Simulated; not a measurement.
# In6Ir6Mg, a composed functional: a self-consistent calculation at fixed positions

Program: an electronic-structure code (development build), plane waves with its own PAW datasets. The cell is a known structure type with other elements put in, at an estimated volume. It was generated, and needn't be a real material.

## Input

Lengths are in Å, energies in eV and positions fractional. Keys for the starting density, mixing and convergence are left out.

```yaml
crystal:
  lattice:
    - [5.688625, 0.0, 0.0]
    - [-2.844313, 4.926496, 0.0]
    - [0.0, 0.0, 8.688029]
  atoms:
    - { symbol: In, position: [0.3333, 0.6667, 0.0] }
    - { symbol: In, position: [0.6666, 0.3333, 0.0] }
    - { symbol: Ir, position: [0.0, 0.5, 0.24961] }
    - { symbol: Ir, position: [0.5, 0.0, 0.24961] }
    - { symbol: Ir, position: [0.5, 0.5, 0.24961] }
    - { symbol: Ir, position: [0.5, 0.0, 0.75039] }
    - { symbol: Ir, position: [0.0, 0.5, 0.75039] }
    - { symbol: Ir, position: [0.5, 0.5, 0.75039] }
    - { symbol: In, position: [0.0, 0.0, 0.33851] }
    - { symbol: In, position: [0.0, 0.0, 0.66149] }
    - { symbol: Mg, position: [0.0, 0.0, 0.0] }
    - { symbol: In, position: [0.3333, 0.6667, 0.5] }
    - { symbol: In, position: [0.6666, 0.3333, 0.5] }
kpoints:
  mp_grid: { grid: [4, 4, 2], shift: [0.0, 0.0, 0.5] }
magnetization:
  spin_polarized: false
scf:
  occupations: { method: fermi_dirac }
  lower_state_search: "off"
hamiltonian:
  pseudopotentials: { kind: paw }
  xc: { exchange: { slater: 0.26, rpbe: 0.74 }, correlation: pbe }
basis:
  ecutwfc: 420
```

## Result

- Free energy: -106342.5925 eV per cell, -8180.1994 eV per atom (its zero depends on the PAW datasets)
- Energy extrapolated to zero smearing: -106342.4344 eV per cell
- Valence electrons: 190
- k-points at the start of the run: 7
- Spin: not polarised

Electrons near each atom are the smooth valence density's integral over a sphere (radii in Å: In 1.40, Ir 1.40, Mg 1.40). The spheres may overlap, only waves up to 11 Å⁻¹ are summed, and the values aren't ionic charges.

| Atom | Electrons |
|---|---|
| In 1 | 11.74 |
| In 2 | 11.74 |
| Ir 3 | 15.98 |
| Ir 4 | 15.98 |
| Ir 5 | 15.98 |
| Ir 6 | 15.98 |
| Ir 7 | 15.98 |
| Ir 8 | 15.98 |
| In 9 | 11.50 |
| In 10 | 11.50 |
| Mg 11 | 8.68 |
| In 12 | 11.70 |
| In 13 | 11.70 |

Long-wave Fourier components of the smooth valence density, as its integral over the cell times exp(-iG·r), in electrons:

| h k l | d, Å | Re | Im |
|---|---|---|---|
| 0 0 1 | 8.688 | -3.08 | 0.00 |
| 0 1 0 | 4.926 | -19.2 | 0.00 |
| 1 0 0 | 4.926 | -19.2 | -0.01 |
| 1 -1 0 | 4.926 | -19.2 | -0.01 |
| 0 0 2 | 4.344 | -40.0 | 0.00 |
| 0 1 1 | 4.285 | -2.26 | 0.00 |
| 0 1 -1 | 4.285 | -2.26 | 0.00 |
| 1 0 1 | 4.285 | -2.26 | 0.00 |
| 1 0 -1 | 4.285 | -2.26 | 0.00 |
| 1 -1 1 | 4.285 | -2.26 | 0.00 |
| 1 -1 -1 | 4.285 | -2.26 | 0.00 |
| 0 1 2 | 3.258 | 5.45 | 0.00 |
| 0 1 -2 | 3.258 | 5.45 | 0.00 |
| 1 0 2 | 3.258 | 5.44 | -0.01 |

This state isn't known to be the ground state.
